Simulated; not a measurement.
# Zn2Si2Ca2, PBE: a self-consistent calculation at fixed positions

Program: an electronic-structure code (development build), plane waves with its own PAW datasets. The cell is a known structure type with other elements put in, then strained and with its atoms displaced. It was generated, and needn't be a real material.

## Input

Lengths are in Å, energies in eV and positions fractional. Keys for the starting density, mixing and convergence are left out.

```yaml
crystal:
  lattice:
    - [2.143223, 3.729475, 0.045457]
    - [-2.031489, 3.664965, -0.017603]
    - [0.126298, 0.032208, 8.331807]
  atoms:
    - { symbol: Zn, position: [0.336417, 0.330811, 0.234686] }
    - { symbol: Zn, position: [0.664541, 0.668216, 0.748167] }
    - { symbol: Si, position: [0.31417, 0.3262, 0.751722] }
    - { symbol: Si, position: [0.652527, 0.704199, 0.246508] }
    - { symbol: Ca, position: [0.015621, 0.989786, 0.982077] }
    - { symbol: Ca, position: [0.014065, 0.010185, 0.49348] }
kpoints:
  mp_grid: { grid: [5, 5, 2], shift: [0.5, 0.5, 0.0] }
magnetization:
  spin_polarized: false
scf:
  occupations: { method: methfessel_paxton, width: 0.0108 }
  lower_state_search: "off"
hamiltonian:
  pseudopotentials: { kind: paw }
  xc: pbe
basis:
  ecutwfc: 420
```

## Result

- Free energy: -11545.8891 eV per cell, -1924.3149 eV per atom (its zero depends on the PAW datasets)
- Energy extrapolated to zero smearing: -11545.8891 eV per cell
- Valence electrons: 52
- k-points at the start of the run: 26
- Spin: not polarised

Electrons near each atom are the smooth valence density's integral over a sphere (radii in Å: Zn 1.40, Si 1.40, Ca 1.40). The spheres may overlap, only waves up to 11 Å⁻¹ are summed, and the values aren't ionic charges.

| Atom | Electrons |
|---|---|
| Zn 1 | 11.48 |
| Zn 2 | 11.48 |
| Si 3 | 3.38 |
| Si 4 | 3.38 |
| Ca 5 | 8.45 |
| Ca 6 | 8.42 |

Long-wave Fourier components of the smooth valence density, as the integral over the cell of the density times exp(-iG·r), in electrons:

| h k l | d, Å | Re | Im |
|---|---|---|---|
| 0 0 1 | 8.329 | 1.03 | 0.68 |
| 0 0 2 | 4.164 | -9.84 | 0.02 |
| 1 1 0 | 3.696 | 1.40 | -1.24 |
| 1 0 0 | 3.681 | 1.62 | -1.40 |
| 0 1 0 | 3.587 | 2.51 | 0.10 |
| 1 0 1 | 3.405 | -13.1 | -0.12 |
| 1 1 1 | 3.387 | 12.8 | 1.95 |
| 1 1 -1 | 3.369 | -13.5 | 1.16 |
| 1 0 -1 | 3.330 | 12.2 | -1.61 |
| 0 1 -1 | 3.321 | 12.4 | -0.14 |
| 0 1 1 | 3.268 | -13.2 | 0.05 |
| 1 0 2 | 2.800 | 18.5 | 1.49 |
| 0 0 3 | 2.776 | -2.35 | 0.77 |
| 1 1 2 | 2.774 | 20.4 | 1.63 |

This state isn't known to be the ground state.
